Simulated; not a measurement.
# CuO4N4H6, PBE: a self-consistent calculation at fixed positions

Program: an electronic-structure code (development build), plane waves with its own PAW datasets. The cell is disordered. It was generated, and needn't be a real material.

## Input

Lengths are in Å, energies in eV and positions fractional. Keys for the starting density, mixing and convergence are left out.

```yaml
crystal:
  lattice:
    - [5.430304, -0.515844, -0.813208]
    - [-0.294307, 5.757681, 0.232233]
    - [1.211091, -0.290734, 4.525762]
  atoms:
    - { symbol: Cu, position: [0.205976, 0.035372, 0.990243] }
    - { symbol: O, position: [0.872006, 0.288414, 0.694984] }
    - { symbol: O, position: [0.536678, 0.512932, 0.653532] }
    - { symbol: O, position: [0.792425, 0.511296, 0.231386] }
    - { symbol: O, position: [0.536771, 0.195558, 0.379248] }
    - { symbol: "N", position: [0.714979, 0.811463, 0.97908] }
    - { symbol: "N", position: [0.449987, 0.803454, 0.394275] }
    - { symbol: "N", position: [0.204137, 0.519589, 0.163201] }
    - { symbol: "N", position: [0.076958, 0.649605, 0.629191] }
    - { symbol: H, position: [0.655188, 0.00453, 0.642501] }
    - { symbol: H, position: [0.782331, 0.775149, 0.55094] }
    - { symbol: H, position: [0.860968, 0.098419, 0.356469] }
    - { symbol: H, position: [0.532276, 0.375522, 0.017172] }
    - { symbol: H, position: [0.031342, 0.963412, 0.527877] }
    - { symbol: H, position: [0.769236, 0.148599, 0.056584] }
kpoints:
  mp_grid: { grid: [4, 3, 4], shift: [0.0, 0.5, 0.0] }
magnetization:
  spin_polarized: false
scf:
  occupations: { method: fermi_dirac }
  lower_state_search: "off"
hamiltonian:
  pseudopotentials: { kind: paw }
  xc: pbe
basis:
  ecutwfc: 420
```

## Result

- Free energy: -10482.3842 eV per cell, -698.8256 eV per atom (its zero depends on the PAW datasets)
- Energy extrapolated to zero smearing: -10482.2274 eV per cell
- Valence electrons: 69
- k-points at the start of the run: 26
- Spin: not polarised

Electrons near each atom are the smooth valence density's integral over a sphere (radii in Å: Cu 1.40, O 0.95, N 1.02, H 0.66). The spheres may overlap, only waves up to 11 Å⁻¹ are summed, and the values aren't ionic charges.

| Atom | Electrons |
|---|---|
| Cu 1 | 17.72 |
| O 2 | 5.21 |
| O 3 | 5.15 |
| O 4 | 5.16 |
| O 5 | 5.21 |
| N 6 | 4.11 |
| N 7 | 4.09 |
| N 8 | 4.04 |
| N 9 | 4.06 |
| H 10 | 0.41 |
| H 11 | 0.40 |
| H 12 | 0.41 |
| H 13 | 0.36 |
| H 14 | 0.44 |
| H 15 | 0.39 |

Long-wave Fourier components of the smooth valence density, as its integral over the cell times exp(-iG·r), in electrons:

| h k l | d, Å | Re | Im |
|---|---|---|---|
| 0 1 0 | 5.704 | 4.89 | -1.94 |
| 1 0 0 | 5.418 | -0.27 | -5.34 |
| 0 0 1 | 4.661 | 7.87 | -1.00 |
| 1 -1 0 | 4.251 | 1.29 | -13.6 |
| 1 0 1 | 3.750 | 7.51 | -8.98 |
| 1 1 0 | 3.669 | 2.43 | -15.1 |
| 0 1 -1 | 3.643 | 14.3 | -1.80 |
| 0 1 1 | 3.576 | 15.7 | -0.58 |
| 1 0 -1 | 3.350 | 8.76 | -17.6 |
| 1 -1 1 | 3.316 | 9.96 | -5.66 |
| 1 -1 -1 | 2.991 | 14.3 | -12.5 |
| 1 1 1 | 2.978 | -1.90 | -7.35 |
| 0 2 0 | 2.852 | 12.0 | -7.70 |
| 1 1 -1 | 2.796 | -6.64 | -19.2 |

This state isn't known to be the ground state.
